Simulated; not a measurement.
# W, LC-ωPBE: a self-consistent calculation at fixed positions

Program: an electronic-structure code (development build), plane waves with its own PAW datasets. The system is an isolated atom, molecule or cluster in a periodic box.

## Input

Lengths are in Å, energies in eV and positions fractional. Keys for the starting density, mixing and convergence are left out.

```yaml
crystal:
  lattice:
    - [7.472277, 0.0, 0.0]
    - [0.0, 7.472277, 0.0]
    - [0.0, 0.0, 7.472277]
  atoms:
    - { symbol: W, position: [0.5, 0.5, 0.5], spin: 4.0 }
kpoints:
  mp_grid: { grid: [1, 1, 1], shift: [0, 0, 0] }
magnetization:
  spin_polarized: true
scf:
  occupations: { method: fermi_dirac }
hamiltonian:
  pseudopotentials: { kind: paw }
  xc: lc_wpbe
basis:
  ecutwfc: 420
```

## Result

- Free energy: -10367.2850 eV per cell, -10367.2850 eV per atom (its zero depends on the PAW datasets)
- Energy extrapolated to zero smearing: -10367.2850 eV per cell
- Valence electrons: 14
- k-points at the start of the run: 1
- Spin: collinear
- Total spin moment of the cell: about 6.0 μB

Electrons near each atom are the smooth valence density's integral over a sphere (radii in Å: W 1.40). The spheres may overlap, only waves up to 11 Å⁻¹ are summed, and the values aren't ionic charges. The spin moments are the program's own, from other spheres that don't overlap.

| Atom | Electrons | Spin moment, μB |
|---|---|---|
| W 1 | 12.11 | 5.95 |

Long-wave Fourier components of the smooth valence density, as its integral over the cell times exp(-iG·r), in electrons:

| h k l | d, Å | Re | Im |
|---|---|---|---|
| 0 0 1 | 7.472 | -12.4 | 0.00 |
| 0 1 0 | 7.472 | -12.4 | 0.00 |
| 1 0 0 | 7.472 | -12.4 | 0.00 |
| 0 1 1 | 5.284 | 11.1 | 0.00 |
| 0 1 -1 | 5.284 | 11.1 | 0.00 |
| 1 0 1 | 5.284 | 11.1 | 0.00 |
| 1 0 -1 | 5.284 | 11.1 | 0.00 |
| 1 1 0 | 5.284 | 11.1 | 0.00 |
| 1 -1 0 | 5.284 | 11.1 | 0.00 |
| 1 1 1 | 4.314 | -10.1 | 0.00 |
| 1 1 -1 | 4.314 | -10.1 | 0.00 |
| 1 -1 1 | 4.314 | -10.1 | 0.00 |
| 1 -1 -1 | 4.314 | -10.1 | 0.00 |
| 0 0 2 | 3.736 | 9.15 | 0.00 |

This state isn't known to be the ground state.
